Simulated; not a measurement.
# As2Sr2Zn6, a composed functional: a self-consistent calculation at fixed positions

Program: an electronic-structure code (development build), plane waves with its own PAW datasets. The cell is a known structure type with other elements put in, at an estimated volume. It was generated, and needn't be a real material.

## Input

Lengths are in Å, energies in eV and positions fractional. Keys for the starting density, mixing and convergence are left out.

```yaml
crystal:
  lattice:
    - [2.889443, 5.004662, 0.0]
    - [-2.889443, 5.004662, 0.0]
    - [0.0, -3.336441, 5.693152]
  atoms:
    - { symbol: As, position: [0.3386, 0.3386, 0.0158] }
    - { symbol: As, position: [0.6614, 0.6614, 0.9842] }
    - { symbol: Sr, position: [0.139, 0.139, 0.417] }
    - { symbol: Sr, position: [0.861, 0.861, 0.583] }
    - { symbol: Zn, position: [0.2987, 0.5477, 0.7821] }
    - { symbol: Zn, position: [0.9357, 0.2987, 0.7821] }
    - { symbol: Zn, position: [0.5477, 0.9357, 0.7821] }
    - { symbol: Zn, position: [0.7013, 0.4523, 0.2179] }
    - { symbol: Zn, position: [0.0643, 0.7013, 0.2179] }
    - { symbol: Zn, position: [0.4523, 0.0643, 0.2179] }
kpoints:
  mp_grid: { grid: [2, 2, 2], shift: [0, 0, 0] }
magnetization:
  spin_polarized: false
scf:
  occupations: { method: gaussian, width: 0.2167 }
hamiltonian:
  pseudopotentials: { kind: paw }
  xc:
    exchange: hjs_pbesol
    correlation: pbesol
    exx: { coeff: 0.16, omega: 0.29 }
basis:
  ecutwfc: 420
```

## Result

The hybrid ran on the mesh above. Its free energy and density were then corrected to a 4×4×3 mesh, by adding the change that a PBEsol run showed between the two meshes.

- Free energy: -36361.4841 eV per cell, -3636.1484 eV per atom (its zero depends on the PAW datasets)
- Valence electrons: 122
- k-points at the start of the run: 4
- Spin: not polarised

Electrons near each atom are the smooth valence density's integral over a sphere (radii in Å: As 1.40, Sr 1.40, Zn 1.40). The spheres may overlap, only waves up to 11 Å⁻¹ are summed, and the values aren't ionic charges.

| Atom | Electrons |
|---|---|
| As 1 | 15.17 |
| As 2 | 15.17 |
| Sr 3 | 8.59 |
| Sr 4 | 8.59 |
| Zn 5 | 11.91 |
| Zn 6 | 11.92 |
| Zn 7 | 11.92 |
| Zn 8 | 11.91 |
| Zn 9 | 11.92 |
| Zn 10 | 11.92 |

Long-wave Fourier components of the smooth valence density, as its integral over the cell times exp(-iG·r), in electrons:

| h k l | d, Å | Re | Im |
|---|---|---|---|
| 0 0 1 | 5.693 | 25.5 | 0.00 |
| 0 1 0 | 4.803 | -11.2 | 0.00 |
| 1 0 0 | 4.803 | -11.2 | 0.00 |
| 1 1 -1 | 4.803 | -11.2 | 0.00 |
| 0 1 -1 | 4.318 | -19.5 | 0.00 |
| 1 0 -1 | 4.318 | -19.5 | 0.00 |
| 1 1 0 | 4.318 | -19.5 | 0.00 |
| 0 1 1 | 3.248 | -19.0 | 0.00 |
| 1 0 1 | 3.248 | -19.0 | 0.00 |
| 1 1 -2 | 3.248 | -19.0 | 0.00 |
| 1 2 -1 | 2.889 | 5.24 | 0.00 |
| 1 -1 0 | 2.889 | 5.25 | 0.00 |
| 2 1 -1 | 2.889 | 5.25 | 0.00 |
| 0 0 2 | 2.847 | -21.6 | 0.00 |

This state isn't known to be the ground state.
